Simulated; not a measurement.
# Ag3Ca3As3, PBE: a self-consistent calculation at fixed positions

Program: an electronic-structure code (development build), plane waves with its own PAW datasets. The cell matches entry 7209305 of the Crystallography Open Database, at 1.022 times its volume per atom.

## Input

Lengths are in Å, energies in eV and positions fractional. Keys for the starting density, mixing and convergence are left out.

```yaml
crystal:
  lattice:
    - [7.257651, 0.0, 0.0]
    - [-3.628826, 6.285313, 0.0]
    - [0.0, 0.0, 4.3018]
  atoms:
    - { symbol: Ag, position: [0.2492, 0.0, 0.0] }
    - { symbol: Ag, position: [0.7508, 0.7508, 0.0] }
    - { symbol: Ag, position: [0.0, 0.2492, 0.0] }
    - { symbol: Ca, position: [0.5854, 0.0, 0.5] }
    - { symbol: Ca, position: [0.4146, 0.4146, 0.5] }
    - { symbol: Ca, position: [0.0, 0.5854, 0.5] }
    - { symbol: As, position: [0.3333, 0.6667, 0.0] }
    - { symbol: As, position: [0.6667, 0.3333, 0.0] }
    - { symbol: As, position: [0.0, 0.0, 0.5] }
kpoints:
  mp_grid: { grid: [3, 3, 4], shift: [0.0, 0.0, 0.5] }
magnetization:
  spin_polarized: false
scf:
  occupations: { method: fermi_dirac }
  lower_state_search: "off"
hamiltonian:
  pseudopotentials: { kind: paw }
  xc: pbe
basis:
  ecutwfc: 420
```

## Result

- Free energy: -42797.8362 eV per cell, -4755.3151 eV per atom (its zero depends on the PAW datasets)
- Energy extrapolated to zero smearing: -42797.8353 eV per cell
- Valence electrons: 132
- k-points at the start of the run: 8
- Spin: not polarised

Electrons near each atom are the smooth valence density's integral over a sphere (radii in Å: Ag 1.40, Ca 1.40, As 1.40). The spheres may overlap, only waves up to 11 Å⁻¹ are summed, and the values aren't ionic charges.

| Atom | Electrons |
|---|---|
| Ag 1 | 18.04 |
| Ag 2 | 18.04 |
| Ag 3 | 18.04 |
| Ca 4 | 8.46 |
| Ca 5 | 8.46 |
| Ca 6 | 8.46 |
| As 7 | 14.12 |
| As 8 | 14.12 |
| As 9 | 14.07 |

Long-wave Fourier components of the smooth valence density, as its integral over the cell times exp(-iG·r), in electrons:

| h k l | d, Å | Re | Im |
|---|---|---|---|
| 0 1 0 | 6.285 | 11.2 | 0.00 |
| 1 0 0 | 6.285 | 11.2 | 0.00 |
| 1 -1 0 | 6.285 | 11.2 | 0.00 |
| 0 0 1 | 4.302 | 36.9 | 0.00 |
| 1 1 0 | 3.629 | 11.8 | -16.0 |
| 1 -2 0 | 3.629 | 11.8 | -16.0 |
| 2 -1 0 | 3.629 | 11.8 | 16.0 |
| 0 1 1 | 3.550 | -3.57 | 0.00 |
| 0 1 -1 | 3.550 | -3.57 | 0.00 |
| 1 0 1 | 3.550 | -3.57 | 0.00 |
| 1 0 -1 | 3.550 | -3.57 | 0.00 |
| 1 -1 1 | 3.550 | -3.58 | 0.00 |
| 1 -1 -1 | 3.550 | -3.58 | 0.00 |
| 0 2 0 | 3.143 | -1.80 | 0.00 |

This state isn't known to be the ground state.
